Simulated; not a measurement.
# CrS2Li, a composed functional: a self-consistent calculation at fixed positions

Program: an electronic-structure code (development build), plane waves with its own PAW datasets. The cell is strained, with displaced atoms. It was generated, and needn't be a real material.

## Input

Lengths are in Å, energies in eV and positions fractional. Keys for the starting density, mixing and convergence are left out.

```yaml
crystal:
  lattice:
    - [1.830397, 3.042966, -0.083242]
    - [-1.746444, 2.994495, -0.068396]
    - [-0.025862, -0.152501, 6.331297]
  atoms:
    - { symbol: Cr, position: [0.977189, 0.991696, 0.005944], spin: 3.0 }
    - { symbol: S, position: [0.280477, 0.343589, 0.224391], spin: 0.0 }
    - { symbol: S, position: [0.543158, 0.654959, 0.742788], spin: 0.0 }
    - { symbol: Li, position: [0.011679, 0.959985, 0.463976], spin: 0.0 }
kpoints:
  mp_grid: { grid: [6, 6, 3], shift: [0, 0, 0] }
magnetization:
  spin_polarized: true
scf:
  occupations: { method: fermi_dirac }
hamiltonian:
  pseudopotentials: { kind: paw }
  xc:
    exchange: hjs_pbesol
    correlation: pbesol
    exx: { coeff: 0.342, omega: 0.184 }
basis:
  ecutwfc: 420
```

## Result

- Free energy: -5352.6011 eV per cell, -1338.1503 eV per atom (its zero depends on the PAW datasets)
- Energy extrapolated to zero smearing: -5352.6010 eV per cell
- Valence electrons: 29
- k-points at the start of the run: 56
- Spin: collinear
- Total spin moment of the cell: about 3.0 μB

Electrons near each atom are the smooth valence density's integral over a sphere (radii in Å: Cr 1.40, S 1.32, Li 1.40). The spheres may overlap, only waves up to 11 Å⁻¹ are summed, and the values aren't ionic charges. The spin moments are the program's own, from other spheres that don't overlap.

| Atom | Electrons | Spin moment, μB |
|---|---|---|
| Cr 1 | 13.02 | 2.94 |
| S 2 | 5.46 | -0.10 |
| S 3 | 5.30 | -0.15 |
| Li 4 | 2.80 | -0.01 |

Long-wave Fourier components of the smooth valence density, as the integral over the cell of the density times exp(-iG·r), in electrons:

| h k l | d, Å | Re | Im |
|---|---|---|---|
| 0 0 1 | 6.325 | 10.6 | -0.91 |
| 0 0 2 | 3.163 | 5.56 | -1.08 |
| 1 0 0 | 3.113 | 7.99 | -0.87 |
| 0 1 0 | 3.040 | 8.10 | 0.93 |
| 1 1 0 | 3.015 | 9.88 | 1.50 |
| 1 0 -1 | 2.829 | 10.0 | 3.60 |
| 1 1 -1 | 2.775 | 2.78 | 0.12 |
| 0 1 -1 | 2.760 | 10.5 | 0.37 |
| 1 0 1 | 2.759 | 4.22 | -1.52 |
| 0 1 1 | 2.720 | 3.38 | -1.07 |
| 1 1 1 | 2.671 | 10.0 | 3.09 |
| 1 0 -2 | 2.255 | 10.4 | 1.47 |
| 1 1 -2 | 2.238 | 8.90 | 1.58 |
| 0 1 -2 | 2.212 | 10.3 | 0.36 |

This state isn't known to be the ground state. A hybrid can settle in a wrong state on a partly filled d or f shell, so these values are doubtful.
